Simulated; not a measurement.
# Mo3, PBE with spin-orbit coupling: a self-consistent calculation at fixed positions

Program: an electronic-structure code (development build), plane waves with its own PAW datasets. The cell is a crystal's, with a point defect. It was generated, and needn't be a real material.

## Input

Lengths are in Å, energies in eV and positions fractional. Keys for the starting density, mixing and convergence are left out.

```yaml
crystal:
  lattice:
    - [-1.592224, 4.971328, 1.630029]
    - [1.680773, 1.698914, 4.853223]
    - [1.5288, 1.604495, -1.53561]
  atoms:
    - { symbol: Mo, position: [0.998522, 0.000225, 0.032518] }
    - { symbol: Mo, position: [0.483713, 0.480491, 0.946012] }
    - { symbol: Mo, position: [0.95828, 0.575905, 0.525413] }
kpoints:
  mp_grid: { grid: [4, 4, 7], shift: [0.0, 0.0, 0.5] }
magnetization:
  noncollinear: true
  spin_orbit: true
scf:
  occupations: { method: fermi_dirac }
hamiltonian:
  pseudopotentials: { kind: paw_fr }
  xc: pbe
basis:
  ecutwfc: 420
```

## Result

- Free energy: -14867.9825 eV per cell, -4955.9942 eV per atom (its zero depends on the PAW datasets)
- Energy extrapolated to zero smearing: -14867.9223 eV per cell
- Valence electrons: 42
- k-points at the start of the run: 58
- Spin: spinor wavefunctions, with every site's spin moment under 0.01 μB

Electrons near each atom are the smooth valence density's integral over a sphere (radii in Å: Mo 1.40). The spheres may overlap, only waves up to 11 Å⁻¹ are summed, and the values aren't ionic charges.

| Atom | Electrons |
|---|---|
| Mo 1 | 12.59 |
| Mo 2 | 12.53 |
| Mo 3 | 12.57 |

Long-wave Fourier components of the smooth valence density, as its integral over the cell times exp(-iG·r), in electrons:

| h k l | d, Å | Re | Im |
|---|---|---|---|
| 1 1 0 | 4.648 | 10.6 | 4.80 |
| 1 0 0 | 4.605 | 10.3 | 1.75 |
| 0 1 0 | 4.604 | -9.33 | 3.60 |
| 2 1 0 | 2.675 | -6.19 | -2.19 |
| 1 2 0 | 2.675 | 5.42 | -6.50 |
| 1 -1 0 | 2.650 | 8.22 | -4.59 |
| 1 0 1 | 2.587 | -5.83 | -4.54 |
| 0 1 -1 | 2.540 | 5.91 | 0.70 |
| 0 0 1 | 2.533 | 5.79 | 1.76 |
| 2 2 0 | 2.324 | 15.7 | 0.22 |
| 2 0 0 | 2.303 | 15.7 | 4.07 |
| 0 2 0 | 2.302 | 14.1 | -3.16 |
| 1 -1 1 | 2.256 | 14.6 | 3.56 |
| 1 1 1 | 2.255 | 14.5 | -0.08 |

This state isn't known to be the ground state.
